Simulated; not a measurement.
# Ba2AgMoO6, a composed functional: a self-consistent calculation at fixed positions

Program: an electronic-structure code (development build), plane waves with its own PAW datasets. The cell is a known structure type with other elements put in, then strained and with its atoms displaced. It was generated, and needn't be a real material.

## Input

Lengths are in Å, energies in eV and positions fractional. Keys for the starting density, mixing and convergence are left out.

```yaml
crystal:
  lattice:
    - [-0.016488, 4.127808, 4.12461]
    - [4.107521, -0.006716, 4.114839]
    - [4.107899, 4.118414, -0.007094]
  atoms:
    - { symbol: Ba, position: [0.235419, 0.247759, 0.247869] }
    - { symbol: Ba, position: [0.759855, 0.748003, 0.742597] }
    - { symbol: Ag, position: [0.494691, 0.514001, 0.503212] }
    - { symbol: Mo, position: [0.008858, 0.006466, 0.015621] }
    - { symbol: O, position: [0.766442, 0.240779, 0.23175] }
    - { symbol: O, position: [0.238298, 0.727512, 0.265043] }
    - { symbol: O, position: [0.219621, 0.803103, 0.756675] }
    - { symbol: O, position: [0.733597, 0.265301, 0.745361] }
    - { symbol: O, position: [0.236834, 0.256822, 0.75235] }
    - { symbol: O, position: [0.76583, 0.750925, 0.247522] }
kpoints:
  mp_grid: { grid: [4, 4, 4], shift: [0.0, 0.0, 0.0] }
magnetization:
  spin_polarized: false
scf:
  occupations: { method: fermi_dirac }
  lower_state_search: "off"
hamiltonian:
  pseudopotentials: { kind: paw }
  xc: { exchange: rpbe, correlation: pbe }
basis:
  ecutwfc: 420
```

## Result

- Free energy: -27898.4941 eV per cell, -2789.8494 eV per atom (its zero depends on the PAW datasets)
- Energy extrapolated to zero smearing: -27898.4428 eV per cell
- Valence electrons: 89
- k-points at the start of the run: 36
- Spin: not polarised

Electrons near each atom are the smooth valence density's integral over a sphere (radii in Å: Ba 1.40, Ag 1.40, Mo 1.40, O 0.95). The spheres may overlap, only waves up to 11 Å⁻¹ are summed, and the values aren't ionic charges.

| Atom | Electrons |
|---|---|
| Ba 1 | 7.39 |
| Ba 2 | 7.39 |
| Ag 3 | 18.48 |
| Mo 4 | 13.31 |
| O 5 | 5.73 |
| O 6 | 5.69 |
| O 7 | 5.70 |
| O 8 | 5.64 |
| O 9 | 5.67 |
| O 10 | 5.66 |

Long-wave Fourier components of the smooth valence density, as its integral over the cell times exp(-iG·r), in electrons:

| h k l | d, Å | Re | Im |
|---|---|---|---|
| 1 0 0 | 4.773 | -1.92 | -0.99 |
| 0 0 1 | 4.759 | -5.22 | -0.60 |
| 0 1 0 | 4.758 | -4.64 | 0.64 |
| 1 1 1 | 4.748 | -3.76 | -0.83 |
| 1 0 1 | 4.126 | 24.1 | -1.61 |
| 1 1 0 | 4.123 | 24.1 | -1.54 |
| 0 1 1 | 4.116 | 24.5 | -2.76 |
| 1 -1 0 | 2.920 | 17.9 | -0.57 |
| 1 0 -1 | 2.919 | 17.4 | 1.96 |
| 2 1 1 | 2.918 | 17.2 | -3.10 |
| 0 1 -1 | 2.916 | 17.2 | -2.32 |
| 1 1 2 | 2.908 | 17.0 | -3.21 |
| 1 2 1 | 2.907 | 17.2 | -0.21 |
| 2 0 1 | 2.492 | -1.84 | -1.61 |

This state isn't known to be the ground state.
